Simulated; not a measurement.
# Tl2Cl8Ba2, r2SCAN: a self-consistent calculation at fixed positions

Program: an electronic-structure code (development build), plane waves with its own PAW datasets. The cell is a known structure type with other elements put in, then strained and with its atoms displaced. It was generated, and needn't be a real material.

## Input

Lengths are in Å, energies in eV and positions fractional. Keys for the starting density, mixing and convergence are left out.

```yaml
crystal:
  lattice:
    - [0.042769, 6.967488, -0.085272]
    - [7.073212, 0.042769, -0.298827]
    - [3.890269, 3.599946, -7.747318]
  atoms:
    - { symbol: Tl, position: [0.371341, 0.118683, 0.754913] }
    - { symbol: Tl, position: [0.621262, 0.874636, 0.26133] }
    - { symbol: Cl, position: [0.697687, 0.365239, 0.581065] }
    - { symbol: Cl, position: [0.872623, 0.71519, 0.07973] }
    - { symbol: Cl, position: [0.220311, 0.046647, 0.577598] }
    - { symbol: Cl, position: [0.549395, 0.219365, 0.070243] }
    - { symbol: Cl, position: [0.283657, 0.636707, 0.415289] }
    - { symbol: Cl, position: [0.122309, 0.282717, 0.915512] }
    - { symbol: Cl, position: [0.793041, 0.958135, 0.417764] }
    - { symbol: Cl, position: [0.449112, 0.794068, 0.920378] }
    - { symbol: Ba, position: [0.874075, 0.632164, 0.73902] }
    - { symbol: Ba, position: [0.129389, 0.368883, 0.238728] }
kpoints:
  mp_grid: { grid: [3, 3, 3], shift: [0.5, 0.0, 0.0] }
magnetization:
  spin_polarized: false
scf:
  occupations: { method: fermi_dirac, width: 0.0148 }
  lower_state_search: "off"
hamiltonian:
  pseudopotentials: { kind: paw }
  xc: r2scan
basis:
  ecutwfc: 500
```

## Result

- Free energy: -43534.1344 eV per cell, -3627.8445 eV per atom (its zero depends on the PAW datasets)
- Energy extrapolated to zero smearing: -43534.1328 eV per cell
- Valence electrons: 102
- k-points at the start of the run: 14
- Spin: not polarised

Electrons near each atom are the smooth valence density's integral over a sphere (radii in Å: Tl 1.40, Cl 1.28, Ba 1.40). The spheres may overlap, only waves up to 11 Å⁻¹ are summed, and the values aren't ionic charges.

| Atom | Electrons |
|---|---|
| Tl 1 | 11.46 |
| Tl 2 | 11.44 |
| Cl 3 | 6.29 |
| Cl 4 | 6.24 |
| Cl 5 | 6.24 |
| Cl 6 | 6.28 |
| Cl 7 | 6.29 |
| Cl 8 | 6.25 |
| Cl 9 | 6.28 |
| Cl 10 | 6.32 |
| Ba 11 | 7.29 |
| Ba 12 | 7.29 |

Long-wave Fourier components of the smooth valence density, as its integral over the cell times exp(-iG·r), in electrons:

| h k l | d, Å | Re | Im |
|---|---|---|---|
| 0 0 1 | 7.533 | -0.22 | 0.12 |
| 0 1 1 | 6.609 | 7.68 | -1.06 |
| 1 0 1 | 6.381 | 8.67 | -1.19 |
| 1 0 0 | 6.265 | -8.60 | -0.61 |
| 0 1 0 | 6.187 | 9.72 | 0.16 |
| 1 1 1 | 4.982 | 0.66 | -0.82 |
| 1 -1 0 | 4.930 | -0.08 | -0.74 |
| 1 1 2 | 4.313 | 30.3 | 0.95 |
| 0 1 2 | 4.268 | -12.5 | 2.12 |
| 1 -1 -1 | 4.209 | -28.5 | 0.09 |
| 1 0 2 | 4.121 | 11.2 | -1.05 |
| 1 -1 1 | 4.046 | 28.8 | -0.28 |
| 1 0 -1 | 4.028 | -11.4 | -0.58 |
| 1 1 0 | 4.014 | -26.8 | -0.23 |

This state isn't known to be the ground state.
